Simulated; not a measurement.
# AuBr4, r2SCAN: a self-consistent calculation at fixed positions

Program: an electronic-structure code (development build), plane waves with its own PAW datasets. The system is an isolated atom, molecule or cluster in a periodic box.

## Input

Lengths are in Å, energies in eV and positions fractional. Keys for the starting density, mixing and convergence are left out.

```yaml
crystal:
  lattice:
    - [13.290096, 0.0, 0.0]
    - [0.0, 12.687065, 0.0]
    - [0.0, 0.0, 13.274104]
  atoms:
    - { symbol: Au, position: [0.485079771, 0.510956389, 0.487641148], spin: 0.2 }
    - { symbol: Br, position: [0.417105633, 0.43238483, 0.628029909], spin: 0.2 }
    - { symbol: Br, position: [0.50459886, 0.374099612, 0.371970091], spin: 0.2 }
    - { symbol: Br, position: [0.634416903, 0.584951876, 0.518827398], spin: 0.2 }
    - { symbol: Br, position: [0.365583097, 0.625900388, 0.426874627], spin: 0.2 }
kpoints:
  mp_grid: { grid: [1, 1, 1], shift: [0.0, 0.0, 0.0] }
magnetization:
  spin_polarized: true
scf:
  occupations: { method: fermi_dirac }
hamiltonian:
  pseudopotentials: { kind: paw }
  xc: r2scan
basis:
  ecutwfc: 500
```

## Result

- Free energy: -24332.4867 eV per cell, -4866.4973 eV per atom (its zero depends on the PAW datasets)
- Energy extrapolated to zero smearing: -24332.4617 eV per cell
- Valence electrons: 47
- k-points at the start of the run: 1
- Spin: collinear
- Total spin moment of the cell: about 2.9 μB

Electrons near each atom are the smooth valence density's integral over a sphere (radii in Å: Au 1.40, Br 1.40). The spheres may overlap, only waves up to 11 Å⁻¹ are summed, and the values aren't ionic charges. The spin moments are the program's own, from other spheres that don't overlap.

| Atom | Electrons | Spin moment, μB |
|---|---|---|
| Au 1 | 18.27 | 0.69 |
| Br 2 | 6.13 | 0.31 |
| Br 3 | 6.10 | 0.32 |
| Br 4 | 6.21 | 0.28 |
| Br 5 | 6.13 | 0.30 |

Long-wave Fourier components of the smooth valence density, as its integral over the cell times exp(-iG·r), in electrons:

| h k l | d, Å | Re | Im |
|---|---|---|---|
| 1 0 0 | 13.290 | -39.7 | -4.87 |
| 0 0 1 | 13.274 | -40.3 | -3.61 |
| 0 1 0 | 12.687 | -39.5 | 1.88 |
| 1 0 1 | 9.392 | 33.6 | 6.67 |
| 1 0 -1 | 9.392 | 34.4 | -0.06 |
| 1 1 0 | 9.177 | 33.7 | 4.09 |
| 1 -1 0 | 9.177 | 33.9 | 3.27 |
| 0 1 1 | 9.172 | 34.6 | -1.70 |
| 0 1 -1 | 9.172 | 33.9 | -5.27 |
| 1 1 1 | 7.549 | -29.0 | -5.63 |
| 1 1 -1 | 7.549 | -29.7 | 3.31 |
| 1 -1 1 | 7.549 | -29.9 | -2.86 |
| 1 -1 -1 | 7.549 | -29.0 | -4.56 |
| 2 0 0 | 6.645 | 24.0 | 7.83 |

This state isn't known to be the ground state.
